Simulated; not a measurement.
# P2Li5, a composed functional: a self-consistent calculation at fixed positions

Program: an electronic-structure code (development build), plane waves with its own PAW datasets. The cell is a crystal's, with a point defect. It was generated, and needn't be a real material.

## Input

Lengths are in Å, energies in eV and positions fractional. Keys for the starting density, mixing and convergence are left out.

```yaml
crystal:
  lattice:
    - [2.181327, 3.666067, -0.036719]
    - [-2.150243, 3.648121, -0.005476]
    - [-0.055532, -0.043301, 7.412373]
  atoms:
    - { symbol: P, position: [0.316694, 0.355618, 0.265373] }
    - { symbol: P, position: [0.681299, 0.66319, 0.746494] }
    - { symbol: Li, position: [0.026319, 0.998335, 0.253397] }
    - { symbol: Li, position: [0.996284, 0.00649, 0.75293] }
    - { symbol: Li, position: [0.327964, 0.325052, 0.580499] }
    - { symbol: Li, position: [0.336293, 0.358303, 0.92421] }
    - { symbol: Li, position: [0.678678, 0.656458, 0.407103] }
kpoints:
  mp_grid: { grid: [5, 5, 3], shift: [0.0, 0.0, 0.0] }
magnetization:
  spin_polarized: false
scf:
  occupations: { method: fermi_dirac }
  lower_state_search: "off"
hamiltonian:
  pseudopotentials: { kind: paw }
  xc:
    exchange: { pbe: { weight: 1.0, kappa: 0.614, mu: 0.1472 } }
    correlation: lda
basis:
  ecutwfc: 420
```

## Result

- Free energy: -2545.2916 eV per cell, -363.6131 eV per atom (its zero depends on the PAW datasets)
- Energy extrapolated to zero smearing: -2545.2307 eV per cell
- Valence electrons: 25
- k-points at the start of the run: 38
- Spin: not polarised

Electrons near each atom are the smooth valence density's integral over a sphere (radii in Å: P 1.39, Li 1.40). The spheres may overlap, only waves up to 11 Å⁻¹ are summed, and the values aren't ionic charges.

| Atom | Electrons |
|---|---|
| P 1 | 4.45 |
| P 2 | 4.45 |
| Li 3 | 2.86 |
| Li 4 | 2.89 |
| Li 5 | 2.86 |
| Li 6 | 2.64 |
| Li 7 | 2.79 |

Long-wave Fourier components of the smooth valence density, as its integral over the cell times exp(-iG·r), in electrons:

| h k l | d, Å | Re | Im |
|---|---|---|---|
| 0 0 1 | 7.411 | -2.73 | 1.04 |
| 1 0 0 | 3.740 | -1.16 | -2.03 |
| 0 1 0 | 3.713 | -2.45 | -1.58 |
| 0 0 2 | 3.706 | -6.45 | 2.38 |
| 1 1 0 | 3.657 | -1.68 | 1.61 |
| 1 0 -1 | 3.364 | 2.75 | -0.82 |
| 0 1 1 | 3.329 | -0.44 | -1.20 |
| 1 0 1 | 3.314 | -1.22 | -1.69 |
| 0 1 -1 | 3.311 | 1.89 | -0.85 |
| 1 1 -1 | 3.295 | 0.34 | 1.92 |
| 1 1 1 | 3.264 | 2.26 | 0.98 |
| 1 0 -2 | 2.657 | -2.53 | -0.17 |
| 0 1 2 | 2.632 | -4.79 | -2.15 |
| 1 1 -2 | 2.618 | -4.42 | 1.71 |

This state isn't known to be the ground state.
